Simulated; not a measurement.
# Ge2Lu2Au2, PBE: a self-consistent calculation at fixed positions

Program: an electronic-structure code (development build), plane waves with its own PAW datasets. The cell is strained, with displaced atoms. It was generated, and needn't be a real material.

## Input

Lengths are in Å, energies in eV and positions fractional. Keys for the starting density, mixing and convergence are left out.

```yaml
crystal:
  lattice:
    - [4.570333, -0.213538, -0.08454]
    - [-2.470096, 3.671344, 0.0033]
    - [-0.137384, -0.073125, 7.085897]
  atoms:
    - { symbol: Ge, position: [0.38354, 0.710516, 0.268969] }
    - { symbol: Ge, position: [0.670607, 0.321656, 0.803908] }
    - { symbol: Lu, position: [0.042614, 0.064088, 0.000561] }
    - { symbol: Lu, position: [0.0048, 0.980717, 0.495214] }
    - { symbol: Au, position: [0.359766, 0.671567, 0.703772] }
    - { symbol: Au, position: [0.672566, 0.353284, 0.178442] }
kpoints:
  mp_grid: { grid: [5, 5, 3], shift: [0.5, 0.0, 0.0] }
magnetization:
  spin_polarized: false
scf:
  occupations: { method: gaussian, width: 0.2329 }
  lower_state_search: "off"
hamiltonian:
  pseudopotentials: { kind: paw }
  xc: pbe
basis:
  ecutwfc: 420
```

## Result

- Free energy: -64356.8855 eV per cell, -10726.1476 eV per atom (its zero depends on the PAW datasets)
- Energy extrapolated to zero smearing: -64356.8693 eV per cell
- Valence electrons: 116
- k-points at the start of the run: 38
- Spin: not polarised

Electrons near each atom are the smooth valence density's integral over a sphere (radii in Å: Ge 1.40, Lu 1.40, Au 1.40). The spheres may overlap, only waves up to 11 Å⁻¹ are summed, and the values aren't ionic charges.

| Atom | Electrons |
|---|---|
| Ge 1 | 13.20 |
| Ge 2 | 13.22 |
| Lu 3 | 23.04 |
| Lu 4 | 22.90 |
| Au 5 | 18.09 |
| Au 6 | 18.20 |

Long-wave Fourier components of the smooth valence density, as the integral over the cell of the density times exp(-iG·r), in electrons:

| h k l | d, Å | Re | Im |
|---|---|---|---|
| 0 0 1 | 7.081 | 5.34 | -0.41 |
| 1 -1 0 | 4.016 | 16.0 | 0.81 |
| 1 0 0 | 3.670 | 9.21 | -1.85 |
| 0 1 0 | 3.551 | 14.3 | -3.23 |
| 0 0 2 | 3.540 | -0.43 | -7.59 |
| 1 -1 -1 | 3.526 | 2.93 | -6.11 |
| 1 -1 1 | 3.462 | -7.49 | -8.66 |
| 1 0 -1 | 3.319 | -5.78 | 7.27 |
| 0 1 -1 | 3.205 | -2.92 | -19.6 |
| 1 0 1 | 3.201 | 2.42 | 6.99 |
| 0 1 1 | 3.144 | -4.91 | -21.6 |
| 1 -1 -2 | 2.684 | 45.1 | -6.64 |
| 1 -1 2 | 2.628 | 45.9 | -2.37 |
| 1 0 -2 | 2.606 | 49.6 | -7.80 |

This state isn't known to be the ground state.
